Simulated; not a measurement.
# Se4Cu2Zn, r2SCAN: a self-consistent calculation at fixed positions

Program: an electronic-structure code (development build), plane waves with its own PAW datasets. The cell is a crystal's, with a point defect. It was generated, and needn't be a real material.

## Input

Lengths are in Å, energies in eV and positions fractional. Keys for the starting density, mixing and convergence are left out.

```yaml
crystal:
  lattice:
    - [0.029214, 5.555658, 0.022524]
    - [5.79931, 0.029214, -0.015805]
    - [2.930014, 2.769989, -5.702861]
  atoms:
    - { symbol: Se, position: [0.612412, 0.597661, 0.292553] }
    - { symbol: Se, position: [0.39134, 0.910518, 0.71294] }
    - { symbol: Se, position: [0.105035, 0.151396, 0.253131] }
    - { symbol: Se, position: [0.902111, 0.35301, 0.742319] }
    - { symbol: Cu, position: [0.727063, 0.243212, 0.499336] }
    - { symbol: Cu, position: [0.299399, 0.801539, 0.500896] }
    - { symbol: Zn, position: [0.010521, 0.980925, 0.000874] }
kpoints:
  mp_grid: { grid: [4, 4, 3], shift: [0.0, 0.0, 0.0] }
magnetization:
  spin_polarized: false
scf:
  occupations: { method: fermi_dirac }
  lower_state_search: "off"
hamiltonian:
  pseudopotentials: { kind: paw }
  xc: r2scan
total_charge: 1
basis:
  ecutwfc: 500
```

## Result

- Free energy: -38505.3208 eV per cell, -5500.7601 eV per atom (its zero depends on the PAW datasets)
- Energy extrapolated to zero smearing: -38505.2034 eV per cell
- Valence electrons: 113
- k-points at the start of the run: 26
- Spin: not polarised

Electrons near each atom are the smooth valence density's integral over a sphere (radii in Å: Se 1.40, Cu 1.40, Zn 1.40). The spheres may overlap, only waves up to 11 Å⁻¹ are summed, and the values aren't ionic charges.

| Atom | Electrons |
|---|---|
| Se 1 | 14.91 |
| Se 2 | 15.24 |
| Se 3 | 14.80 |
| Se 4 | 14.73 |
| Cu 5 | 18.77 |
| Cu 6 | 18.60 |
| Zn 7 | 11.17 |

Long-wave Fourier components of the smooth valence density, as its integral over the cell times exp(-iG·r), in electrons:

| h k l | d, Å | Re | Im |
|---|---|---|---|
| 0 0 1 | 5.706 | -32.1 | 0.07 |
| 0 1 1 | 5.181 | 4.70 | 4.92 |
| 0 1 0 | 5.158 | 16.5 | -6.60 |
| 1 0 0 | 5.011 | 3.55 | -0.26 |
| 1 0 1 | 4.979 | 23.1 | -1.87 |
| 1 1 1 | 4.032 | -19.1 | 7.04 |
| 1 -1 0 | 3.991 | -22.5 | 1.16 |
| 1 1 0 | 3.296 | 34.0 | -50.4 |
| 1 1 2 | 3.290 | 37.3 | 39.3 |
| 1 -1 -1 | 3.285 | 38.4 | 44.4 |
| 1 -1 1 | 3.256 | 38.5 | -43.1 |
| 0 1 2 | 3.189 | 12.8 | -0.78 |
| 0 1 -1 | 3.173 | 3.53 | -5.55 |
| 1 0 -1 | 3.151 | 18.1 | -1.55 |

This state isn't known to be the ground state.
